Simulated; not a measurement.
# Rh6Ce2B2, r2SCAN: a self-consistent calculation at fixed positions

Program: an electronic-structure code (development build), plane waves with its own PAW datasets. The cell matches entry 1511032 of the Crystallography Open Database, at 0.966 times its volume per atom.

## Input

Lengths are in Å, energies in eV and positions fractional. Keys for the starting density, mixing and convergence are left out.

```yaml
crystal:
  lattice:
    - [4.12855556, 0.0, 0.0]
    - [0.0, 8.25711112, 0.0]
    - [0.0, 0.0, 4.12855556]
  atoms:
    - { symbol: Rh, position: [0.0, 0.25, 0.5] }
    - { symbol: Rh, position: [0.0, 0.75, 0.5] }
    - { symbol: Rh, position: [0.5, 0.0, 0.5] }
    - { symbol: Rh, position: [0.5, 0.5, 0.5] }
    - { symbol: Rh, position: [0.5, 0.25, 0.0] }
    - { symbol: Rh, position: [0.5, 0.75, 0.0] }
    - { symbol: Ce, position: [0.0, 0.0, 0.0] }
    - { symbol: Ce, position: [0.0, 0.5, 0.0] }
    - { symbol: B, position: [0.5, 0.25, 0.5] }
    - { symbol: B, position: [0.5, 0.75, 0.5] }
kpoints:
  mp_grid: { grid: [4, 2, 4], shift: [0.5, 0.5, 0.5] }
magnetization:
  spin_polarized: true
scf:
  occupations: { method: fermi_dirac }
hamiltonian:
  pseudopotentials: { kind: paw }
  xc: r2scan
basis:
  ecutwfc: 500
```

## Result

- Free energy: -51991.9981 eV per cell, -5199.1998 eV per atom (its zero depends on the PAW datasets)
- Energy extrapolated to zero smearing: -51991.8948 eV per cell
- Valence electrons: 132
- k-points at the start of the run: 3
- Spin: collinear
- Total spin moment of the cell: about 0.6 μB

Electrons near each atom are the smooth valence density's integral over a sphere (radii in Å: Rh 1.40, Ce 1.40, B 1.15). The spheres may overlap, only waves up to 11 Å⁻¹ are summed, and the values aren't ionic charges. The spin moments are the program's own, from other spheres that don't overlap.

| Atom | Electrons | Spin moment, μB |
|---|---|---|
| Rh 1 | 16.68 | -0.04 |
| Rh 2 | 16.68 | -0.04 |
| Rh 3 | 16.68 | -0.03 |
| Rh 4 | 16.68 | -0.03 |
| Rh 5 | 16.68 | -0.04 |
| Rh 6 | 16.68 | -0.04 |
| Ce 7 | 9.52 | 0.39 |
| Ce 8 | 9.52 | 0.39 |
| B 9 | 3.56 | 0.00 |
| B 10 | 3.56 | 0.00 |

Long-wave Fourier components of the smooth valence density, as its integral over the cell times exp(-iG·r), in electrons:

| h k l | d, Å | Re | Im |
|---|---|---|---|
| 0 0 1 | 4.129 | -16.4 | 0.00 |
| 0 2 0 | 4.129 | -16.4 | 0.00 |
| 1 0 0 | 4.129 | -16.4 | 0.00 |
| 0 2 1 | 2.919 | -9.85 | 0.00 |
| 0 2 -1 | 2.919 | -9.85 | 0.00 |
| 1 0 1 | 2.919 | -9.86 | 0.00 |
| 1 0 -1 | 2.919 | -9.86 | 0.00 |
| 1 2 0 | 2.919 | -9.85 | 0.00 |
| 1 -2 0 | 2.919 | -9.85 | 0.00 |
| 1 2 1 | 2.384 | 54.6 | 0.00 |
| 1 2 -1 | 2.384 | 54.6 | 0.00 |
| 1 -2 1 | 2.384 | 54.6 | 0.00 |
| 1 -2 -1 | 2.384 | 54.6 | 0.00 |
| 0 0 2 | 2.064 | 46.3 | 0.00 |

This state isn't known to be the ground state. An open f shell has many self-consistent states, and a run often ends in a higher one.
